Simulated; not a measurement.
# K2Ni8Sn4, BLYP: a self-consistent calculation at fixed positions

Program: an electronic-structure code (development build), plane waves with its own PAW datasets. The cell is a known structure type with other elements put in, then strained and with its atoms displaced. It was generated, and needn't be a real material.

## Input

Lengths are in Å, energies in eV and positions fractional. Keys for the starting density, mixing and convergence are left out.

```yaml
crystal:
  lattice:
    - [-4.255659, 4.10342, 3.840757]
    - [4.239796, -4.145329, 3.868934]
    - [4.170476, 4.060146, -3.886094]
  atoms:
    - { symbol: K, position: [0.50177, 0.997793, 0.495914] }
    - { symbol: K, position: [0.000883, 0.516959, 0.506109] }
    - { symbol: Ni, position: [0.240024, 0.245752, 0.304994] }
    - { symbol: Ni, position: [0.785741, 0.067601, 0.030177] }
    - { symbol: Ni, position: [0.920334, 0.928652, 0.701381] }
    - { symbol: Ni, position: [0.075439, 0.777656, 0.014772] }
    - { symbol: Ni, position: [0.749293, 0.448613, 0.022944] }
    - { symbol: Ni, position: [0.26042, 0.252105, 0.685084] }
    - { symbol: Ni, position: [0.419242, 0.73228, 0.987126] }
    - { symbol: Ni, position: [0.52684, 0.553707, 0.284735] }
    - { symbol: Sn, position: [0.604906, 0.595906, 0.719785] }
    - { symbol: Sn, position: [0.381686, 0.100422, 0.997946] }
    - { symbol: Sn, position: [0.902044, 0.918594, 0.314218] }
    - { symbol: Sn, position: [0.092771, 0.39244, 0.983192] }
kpoints:
  mp_grid: { grid: [3, 3, 3], shift: [0.0, 0.0, 0.5] }
magnetization:
  spin_polarized: false
scf:
  occupations: { method: fermi_dirac }
  lower_state_search: "off"
hamiltonian:
  pseudopotentials: { kind: paw }
  xc: blyp
basis:
  ecutwfc: 420
```

## Result

- Free energy: -74036.3126 eV per cell, -5288.3080 eV per atom (its zero depends on the PAW datasets)
- Energy extrapolated to zero smearing: -74036.1253 eV per cell
- Valence electrons: 218
- k-points at the start of the run: 14
- Spin: not polarised

Electrons near each atom are the smooth valence density's integral over a sphere (radii in Å: K 1.40, Ni 1.38, Sn 1.40). The spheres may overlap, only waves up to 11 Å⁻¹ are summed, and the values aren't ionic charges.

| Atom | Electrons |
|---|---|
| K 1 | 7.94 |
| K 2 | 7.93 |
| Ni 3 | 17.61 |
| Ni 4 | 17.52 |
| Ni 5 | 17.54 |
| Ni 6 | 17.56 |
| Ni 7 | 17.48 |
| Ni 8 | 17.62 |
| Ni 9 | 17.53 |
| Ni 10 | 17.53 |
| Sn 11 | 12.39 |
| Sn 12 | 12.38 |
| Sn 13 | 12.42 |
| Sn 14 | 12.39 |

Long-wave Fourier components of the smooth valence density, as its integral over the cell times exp(-iG·r), in electrons:

| h k l | d, Å | Re | Im |
|---|---|---|---|
| 1 -1 0 | 5.918 | 49.3 | 3.01 |
| 0 0 1 | 5.797 | 46.9 | -4.24 |
| 1 0 -1 | 5.695 | 2.04 | -0.64 |
| 0 1 0 | 5.670 | 0.85 | -0.73 |
| 0 1 -1 | 5.636 | 1.39 | 3.30 |
| 1 0 0 | 5.574 | 3.49 | -5.62 |
| 1 -1 -1 | 4.204 | -38.2 | -1.95 |
| 1 -1 1 | 4.081 | -34.0 | -0.05 |
| 1 1 -1 | 3.855 | 29.2 | -0.22 |
| 1 -2 0 | 3.388 | 1.90 | 21.9 |
| 2 -1 -1 | 3.385 | 6.32 | -13.8 |
| 1 0 -2 | 3.352 | -2.52 | 15.9 |
| 1 -2 1 | 3.348 | 2.06 | 19.1 |
| 0 1 1 | 3.329 | -5.73 | 20.3 |

This state isn't known to be the ground state.
